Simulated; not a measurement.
# Pt4Bi8, a composed functional: a self-consistent calculation at fixed positions

Program: an electronic-structure code (development build), plane waves with its own PAW datasets. The cell matches entry 9014032 of the Crystallography Open Database, at 0.989 times its volume per atom.

## Input

Lengths are in Å, energies in eV and positions fractional. Keys for the starting density, mixing and convergence are left out.

```yaml
crystal:
  lattice:
    - [6.67841234, 0.0, 0.0]
    - [0.0, 6.67841234, 0.0]
    - [0.0, 0.0, 6.67841234]
  atoms:
    - { symbol: Pt, position: [0.0, 0.0, 0.0] }
    - { symbol: Pt, position: [0.5, 0.0, 0.5] }
    - { symbol: Pt, position: [0.5, 0.5, 0.0] }
    - { symbol: Pt, position: [0.0, 0.5, 0.5] }
    - { symbol: Bi, position: [0.371, 0.371, 0.371] }
    - { symbol: Bi, position: [0.129, 0.629, 0.871] }
    - { symbol: Bi, position: [0.871, 0.129, 0.629] }
    - { symbol: Bi, position: [0.629, 0.871, 0.129] }
    - { symbol: Bi, position: [0.629, 0.629, 0.629] }
    - { symbol: Bi, position: [0.871, 0.371, 0.129] }
    - { symbol: Bi, position: [0.129, 0.871, 0.371] }
    - { symbol: Bi, position: [0.371, 0.129, 0.871] }
kpoints:
  mp_grid: { grid: [3, 3, 3], shift: [0.0, 0.0, 0.0] }
magnetization:
  spin_polarized: false
scf:
  occupations: { method: fermi_dirac, width: 0.0368 }
  lower_state_search: "off"
hamiltonian:
  pseudopotentials: { kind: paw }
  xc: { exchange: b88, correlation: pbe }
basis:
  ecutwfc: 420
```

## Result

- Free energy: -149784.5575 eV per cell, -12482.0465 eV per atom (its zero depends on the PAW datasets)
- Energy extrapolated to zero smearing: -149784.5493 eV per cell
- Valence electrons: 192
- k-points at the start of the run: 4
- Spin: not polarised

Electrons near each atom are the smooth valence density's integral over a sphere (radii in Å: Pt 1.40, Bi 1.40). The spheres may overlap, only waves up to 11 Å⁻¹ are summed, and the values aren't ionic charges.

| Atom | Electrons |
|---|---|
| Pt 1 | 17.09 |
| Pt 2 | 17.09 |
| Pt 3 | 17.09 |
| Pt 4 | 17.09 |
| Bi 5 | 12.92 |
| Bi 6 | 12.92 |
| Bi 7 | 12.92 |
| Bi 8 | 12.92 |
| Bi 9 | 12.92 |
| Bi 10 | 12.92 |
| Bi 11 | 12.92 |
| Bi 12 | 12.92 |

Long-wave Fourier components of the smooth valence density, as its integral over the cell times exp(-iG·r), in electrons:

| h k l | d, Å | Re | Im |
|---|---|---|---|
| 1 1 1 | 3.856 | 26.7 | 0.00 |
| 1 1 -1 | 3.856 | 26.7 | 0.00 |
| 1 -1 1 | 3.856 | 26.7 | 0.00 |
| 1 -1 -1 | 3.856 | 26.7 | 0.00 |
| 0 0 2 | 3.339 | 44.3 | 0.00 |
| 0 2 0 | 3.339 | 44.3 | 0.00 |
| 2 0 0 | 3.339 | 44.3 | 0.00 |
| 0 2 1 | 2.987 | 45.4 | 0.00 |
| 0 2 -1 | 2.987 | -45.4 | 0.00 |
| 1 0 2 | 2.987 | 45.4 | 0.00 |
| 1 0 -2 | 2.987 | -45.4 | 0.00 |
| 2 1 0 | 2.987 | 45.4 | 0.00 |
| 2 -1 0 | 2.987 | -45.4 | 0.00 |
| 1 1 2 | 2.727 | -28.1 | 0.00 |

This state isn't known to be the ground state.
